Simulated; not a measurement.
# Os4U2, r2SCAN: a self-consistent calculation at fixed positions

Program: an electronic-structure code (development build), plane waves with its own PAW datasets. The cell matches entry 1541227 of the Crystallography Open Database, at 1.050 times its volume per atom.

## Input

Lengths are in Å, energies in eV and positions fractional. Keys for the starting density, mixing and convergence are left out.

```yaml
crystal:
  lattice:
    - [0.0, 3.817964, 3.817964]
    - [3.817964, 0.0, 3.817964]
    - [3.817964, 3.817964, 0.0]
  atoms:
    - { symbol: Os, position: [0.625, 0.625, 0.625] }
    - { symbol: Os, position: [0.125, 0.625, 0.625] }
    - { symbol: Os, position: [0.625, 0.625, 0.125] }
    - { symbol: Os, position: [0.625, 0.125, 0.625] }
    - { symbol: U, position: [0.0, 0.0, 0.0] }
    - { symbol: U, position: [0.25, 0.25, 0.25] }
kpoints:
  mp_grid: { grid: [4, 4, 4], shift: [0.0, 0.0, 0.0] }
magnetization:
  spin_polarized: false
scf:
  occupations: { method: fermi_dirac }
  lower_state_search: "off"
hamiltonian:
  pseudopotentials: { kind: paw }
  xc: r2scan
basis:
  ecutwfc: 500
```

## Result

- Free energy: -73788.7530 eV per cell, -12298.1255 eV per atom (its zero depends on the PAW datasets)
- Energy extrapolated to zero smearing: -73788.5072 eV per cell
- Valence electrons: 92
- k-points at the start of the run: 8
- Spin: not polarised

Electrons near each atom are the smooth valence density's integral over a sphere (radii in Å: Os 1.40, U 1.40). The spheres may overlap, only waves up to 11 Å⁻¹ are summed, and the values aren't ionic charges.

| Atom | Electrons |
|---|---|
| Os 1 | 14.99 |
| Os 2 | 14.99 |
| Os 3 | 14.99 |
| Os 4 | 14.99 |
| U 5 | 10.89 |
| U 6 | 10.89 |

Long-wave Fourier components of the smooth valence density, as the integral over the cell of the density times exp(-iG·r), in electrons:

| h k l | d, Å | Re | Im |
|---|---|---|---|
| 0 0 1 | 4.409 | -8.43 | 8.43 |
| 0 1 0 | 4.409 | -8.43 | 8.43 |
| 1 0 0 | 4.409 | -8.43 | 8.43 |
| 1 1 1 | 4.409 | -8.43 | -8.43 |
| 1 2 1 | 2.700 | 8.66 | 0.00 |
| 2 1 1 | 2.700 | 8.66 | 0.00 |
| 0 1 -1 | 2.700 | 8.66 | 0.00 |
| 1 0 -1 | 2.700 | 8.66 | 0.00 |
| 1 1 2 | 2.700 | 8.66 | 0.00 |
| 1 -1 0 | 2.700 | 8.66 | 0.00 |
| 0 1 2 | 2.302 | 12.2 | 12.2 |
| 0 2 1 | 2.302 | 12.2 | 12.2 |
| 1 0 2 | 2.302 | 12.2 | 12.2 |
| 1 1 -1 | 2.302 | 12.2 | -12.2 |

This state isn't known to be the ground state.
